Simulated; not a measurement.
# Mn2Fe2O6, PBE +U: a self-consistent calculation at fixed positions

Program: an electronic-structure code (development build), plane waves with its own PAW datasets. The cell is a known structure type with other elements put in, at an estimated volume. It was generated, and needn't be a real material.

## Input

Lengths are in Å, energies in eV and positions fractional. Keys for the starting density, mixing and convergence are left out.

```yaml
crystal:
  lattice:
    - [2.49869554, 4.32786299, 0.0]
    - [-2.49869554, 4.32786299, 0.0]
    - [-2.49869554, 1.44261803, 4.61108632]
  atoms:
    - { symbol: Mn, position: [0.3554, 0.2892, 0.0662] }
    - { symbol: Mn, position: [0.6446, 0.7108, 0.9338] }
    - { symbol: Fe, position: [0.14638, 0.70724, 0.43914] }
    - { symbol: Fe, position: [0.85362, 0.29276, 0.56086] }
    - { symbol: O, position: [0.56221, 0.21617, 0.73506] }
    - { symbol: O, position: [0.22162, 0.82715, 0.73506] }
    - { symbol: O, position: [0.95123, 0.48656, 0.73506] }
    - { symbol: O, position: [0.43779, 0.78383, 0.26494] }
    - { symbol: O, position: [0.77838, 0.17285, 0.26494] }
    - { symbol: O, position: [0.04877, 0.51344, 0.26494] }
kpoints:
  mp_grid: { grid: [4, 5, 4], shift: [0.0, 0.0, 0.0] }
magnetization:
  spin_polarized: false
scf:
  occupations: { method: cold, width: 0.0274 }
hamiltonian:
  pseudopotentials: { kind: paw }
  xc: pbe
  hubbard:
    projectors: all-electron-ortho-atomic
    sites:
      - { species: Fe, l: d, u_eff: 4.39 }
      - { species: Mn, l: d, u_eff: 2.02 }
basis:
  ecutwfc: 420
```

## Result

- Free energy: -20147.9170 eV per cell, -2014.7917 eV per atom (its zero depends on the PAW datasets)
- Energy extrapolated to zero smearing: -20147.9161 eV per cell
- Valence electrons: 98
- k-points at the start of the run: 42
- Spin: not polarised

Electrons near each atom are the smooth valence density's integral over a sphere (radii in Å: Mn 1.40, Fe 1.40, O 0.95). The spheres may overlap, only waves up to 11 Å⁻¹ are summed, and the values aren't ionic charges.

| Atom | Electrons |
|---|---|
| Mn 1 | 14.54 |
| Mn 2 | 14.54 |
| Fe 3 | 16.85 |
| Fe 4 | 16.85 |
| O 5 | 5.66 |
| O 6 | 5.66 |
| O 7 | 5.66 |
| O 8 | 5.66 |
| O 9 | 5.66 |
| O 10 | 5.66 |

Eigenvalues of the Hubbard occupation matrices (for one spin):

- Mn 1 3d: 0.32 0.32 0.37 0.84 0.84
- Mn 2 3d: 0.32 0.32 0.37 0.84 0.84
- Fe 3 3d: 0.25 0.25 0.90 0.90 0.91
- Fe 4 3d: 0.25 0.25 0.90 0.90 0.91

Long-wave Fourier components of the smooth valence density, as the integral over the cell of the density times exp(-iG·r), in electrons:

| h k l | d, Å | Re | Im |
|---|---|---|---|
| 0 0 1 | 4.611 | -5.31 | 0.00 |
| 0 1 1 | 4.130 | 3.29 | 0.00 |
| 1 0 0 | 4.130 | 3.29 | 0.00 |
| 1 1 0 | 4.130 | 3.29 | 0.00 |
| 0 1 0 | 3.669 | -15.3 | 0.00 |
| 1 0 -1 | 3.669 | -15.3 | 0.00 |
| 1 1 1 | 3.669 | -15.3 | 0.00 |
| 0 1 2 | 2.702 | -32.9 | 0.00 |
| 1 0 1 | 2.702 | -32.9 | 0.00 |
| 1 1 -1 | 2.702 | -32.9 | 0.00 |
| 1 -1 -1 | 2.499 | 27.3 | 0.00 |
| 2 1 0 | 2.499 | 27.3 | 0.00 |
| 1 2 1 | 2.499 | 27.3 | 0.00 |
| 0 1 -1 | 2.331 | -0.34 | 0.00 |

This state isn't known to be the ground state. Spin polarisation was switched off, and a magnetic state may lie much lower.
